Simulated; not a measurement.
# C2Pd4, LDA: a self-consistent calculation at fixed positions

Program: an electronic-structure code (development build), plane waves with its own PAW datasets. The cell is a known structure type with other elements put in, at an estimated volume. It was generated, and needn't be a real material.

## Input

Lengths are in Å, energies in eV and positions fractional. Keys for the starting density, mixing and convergence are left out.

```yaml
crystal:
  lattice:
    - [4.25778479, 0.0, 0.0]
    - [0.0, 4.25778479, 0.0]
    - [0.0, 0.0, 4.25778479]
  atoms:
    - { symbol: C, position: [0.0, 0.0, 0.0] }
    - { symbol: C, position: [0.5, 0.5, 0.5] }
    - { symbol: Pd, position: [0.25, 0.25, 0.25] }
    - { symbol: Pd, position: [0.25, 0.75, 0.75] }
    - { symbol: Pd, position: [0.75, 0.75, 0.25] }
    - { symbol: Pd, position: [0.75, 0.25, 0.75] }
kpoints:
  mp_grid: { grid: [4, 4, 4], shift: [0.5, 0.5, 0.5] }
magnetization:
  spin_polarized: false
scf:
  occupations: { method: gaussian, width: 0.0189 }
  lower_state_search: "off"
hamiltonian:
  pseudopotentials: { kind: paw }
  xc: lda
basis:
  ecutwfc: 420
```

## Result

- Free energy: -27859.2184 eV per cell, -4643.2031 eV per atom (its zero depends on the PAW datasets)
- Energy extrapolated to zero smearing: -27859.2161 eV per cell
- Valence electrons: 80
- k-points at the start of the run: 4
- Spin: not polarised

Electrons near each atom are the smooth valence density's integral over a sphere (radii in Å: C 1.06, Pd 1.40). The spheres may overlap, only waves up to 11 Å⁻¹ are summed, and the values aren't ionic charges.

| Atom | Electrons |
|---|---|
| C 1 | 4.48 |
| C 2 | 4.48 |
| Pd 3 | 17.87 |
| Pd 4 | 17.87 |
| Pd 5 | 17.87 |
| Pd 6 | 17.87 |

Long-wave Fourier components of the smooth valence density, as its integral over the cell times exp(-iG·r), in electrons:

| h k l | d, Å | Re | Im |
|---|---|---|---|
| 0 1 1 | 3.011 | 4.60 | 0.00 |
| 0 1 -1 | 3.011 | 4.60 | 0.00 |
| 1 0 1 | 3.011 | 4.60 | 0.00 |
| 1 0 -1 | 3.011 | 4.60 | 0.00 |
| 1 1 0 | 3.011 | 4.60 | 0.00 |
| 1 -1 0 | 3.011 | 4.60 | 0.00 |
| 1 1 1 | 2.458 | 0.00 | 38.4 |
| 1 1 -1 | 2.458 | 0.00 | -38.4 |
| 1 -1 1 | 2.458 | 0.00 | -38.4 |
| 1 -1 -1 | 2.458 | 0.00 | 38.4 |
| 0 0 2 | 2.129 | -29.5 | 0.00 |
| 0 2 0 | 2.129 | -29.5 | 0.00 |
| 2 0 0 | 2.129 | -29.5 | 0.00 |
| 1 2 1 | 1.738 | 1.65 | 0.00 |

This state isn't known to be the ground state.
